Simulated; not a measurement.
# Sn2As3SbZn2, a composed functional: a self-consistent calculation at fixed positions

Program: an electronic-structure code (development build), plane waves with its own PAW datasets. The cell is a crystal's, with a point defect. It was generated, and needn't be a real material.

## Input

Lengths are in Å, energies in eV and positions fractional. Keys for the starting density, mixing and convergence are left out.

```yaml
crystal:
  lattice:
    - [0.110691, 5.941111, -0.154189]
    - [5.922953, 0.110691, -0.003581]
    - [3.020403, 3.18009, -5.923326]
  atoms:
    - { symbol: Sn, position: [0.481711, 0.512379, 0.002547] }
    - { symbol: Sn, position: [0.222413, 0.717204, 0.519362] }
    - { symbol: As, position: [0.360678, 0.36566, 0.784218] }
    - { symbol: As, position: [0.618894, 0.140011, 0.258596] }
    - { symbol: Sb, position: [0.903494, 0.891767, 0.768838] }
    - { symbol: As, position: [0.13868, 0.633987, 0.251952] }
    - { symbol: Zn, position: [0.993445, 0.014508, 0.979435] }
    - { symbol: Zn, position: [0.740837, 0.228605, 0.520866] }
kpoints:
  mp_grid: { grid: [4, 4, 3], shift: [0.0, 0.0, 0.0] }
magnetization:
  spin_polarized: false
scf:
  occupations: { method: fermi_dirac }
  lower_state_search: "off"
hamiltonian:
  pseudopotentials: { kind: paw }
  xc: { exchange: { pbe: 0.64, rpbe: 0.36 }, correlation: lda }
basis:
  ecutwfc: 420
```

## Result

- Free energy: -40107.0463 eV per cell, -5013.3808 eV per atom (its zero depends on the PAW datasets)
- Energy extrapolated to zero smearing: -40107.0386 eV per cell
- Valence electrons: 112
- k-points at the start of the run: 26
- Spin: not polarised

Electrons near each atom are the smooth valence density's integral over a sphere (radii in Å: Sn 1.40, As 1.40, Sb 1.40, Zn 1.40). The spheres may overlap, only waves up to 11 Å⁻¹ are summed, and the values aren't ionic charges.

| Atom | Electrons |
|---|---|
| Sn 1 | 12.52 |
| Sn 2 | 12.48 |
| As 3 | 14.26 |
| As 4 | 14.11 |
| Sb 5 | 13.56 |
| As 6 | 14.31 |
| Zn 7 | 11.54 |
| Zn 8 | 11.21 |

Long-wave Fourier components of the smooth valence density, as its integral over the cell times exp(-iG·r), in electrons:

| h k l | d, Å | Re | Im |
|---|---|---|---|
| 0 0 1 | 5.838 | 3.53 | 2.99 |
| 1 0 1 | 5.404 | -0.89 | 3.03 |
| 0 1 0 | 5.281 | -1.18 | -1.64 |
| 0 1 1 | 5.280 | 0.53 | 1.37 |
| 1 0 0 | 5.180 | 1.19 | -5.57 |
| 1 1 1 | 4.271 | 1.87 | -0.20 |
| 1 -1 0 | 4.114 | -1.07 | 2.63 |
| 1 1 2 | 3.510 | 24.7 | -39.0 |
| 1 -1 1 | 3.422 | 38.9 | 43.1 |
| 1 1 0 | 3.387 | 38.4 | 46.8 |
| 1 0 2 | 3.335 | 1.94 | 3.26 |
| 1 -1 -1 | 3.307 | 40.0 | -38.3 |
| 0 1 -1 | 3.253 | -2.04 | -2.52 |
| 0 1 2 | 3.252 | 1.42 | 3.25 |

This state isn't known to be the ground state.
